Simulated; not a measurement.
# Ru2Si2La, PBE: a self-consistent calculation at fixed positions

Program: an electronic-structure code (development build), plane waves with its own PAW datasets. The cell is a known structure type with other elements put in, at an estimated volume. It was generated, and needn't be a real material.

## Input

Lengths are in Å, energies in eV and positions fractional. Keys for the starting density, mixing and convergence are left out.

```yaml
crystal:
  lattice:
    - [0.0, 4.235154, 0.0]
    - [4.235154, 0.0, 0.0]
    - [2.117577, 2.117577, -4.921554]
  atoms:
    - { symbol: Ru, position: [0.75, 0.25, 0.5] }
    - { symbol: Ru, position: [0.25, 0.75, 0.5] }
    - { symbol: Si, position: [0.375, 0.375, 0.25] }
    - { symbol: Si, position: [0.625, 0.625, 0.75] }
    - { symbol: La, position: [0.0, 0.0, 0.0] }
kpoints:
  mp_grid: { grid: [5, 5, 4], shift: [0.0, 0.0, 0.0] }
magnetization:
  spin_polarized: false
scf:
  occupations: { method: fermi_dirac, width: 0.0138 }
  lower_state_search: "off"
hamiltonian:
  pseudopotentials: { kind: paw }
  xc: pbe
basis:
  ecutwfc: 420
```

## Result

- Free energy: -19283.2508 eV per cell, -3856.6502 eV per atom (its zero depends on the PAW datasets)
- Energy extrapolated to zero smearing: -19283.2495 eV per cell
- Valence electrons: 51
- k-points at the start of the run: 33
- Spin: not polarised

Electrons near each atom are the smooth valence density's integral over a sphere (radii in Å: Ru 1.40, Si 1.40, La 1.40). The spheres may overlap, only waves up to 11 Å⁻¹ are summed, and the values aren't ionic charges.

| Atom | Electrons |
|---|---|
| Ru 1 | 15.32 |
| Ru 2 | 15.32 |
| Si 3 | 3.80 |
| Si 4 | 3.80 |
| La 5 | 8.26 |

Long-wave Fourier components of the smooth valence density, as its integral over the cell times exp(-iG·r), in electrons:

| h k l | d, Å | Re | Im |
|---|---|---|---|
| 0 0 1 | 4.922 | -19.1 | 0.00 |
| 0 1 0 | 3.890 | 3.13 | 0.00 |
| 0 1 1 | 3.890 | 3.13 | 0.00 |
| 1 0 0 | 3.890 | 3.13 | 0.00 |
| 1 0 1 | 3.890 | 3.13 | 0.00 |
| 1 1 1 | 2.995 | -13.2 | 0.00 |
| 1 -1 0 | 2.995 | -13.2 | 0.00 |
| 0 1 2 | 2.594 | 3.93 | 0.00 |
| 0 1 -1 | 2.594 | 3.93 | 0.00 |
| 1 0 2 | 2.594 | 3.93 | 0.00 |
| 1 0 -1 | 2.594 | 3.93 | 0.00 |
| 1 1 0 | 2.558 | 19.2 | 0.00 |
| 1 1 2 | 2.558 | 19.2 | 0.00 |
| 1 -1 1 | 2.558 | 19.2 | 0.00 |

This state isn't known to be the ground state.
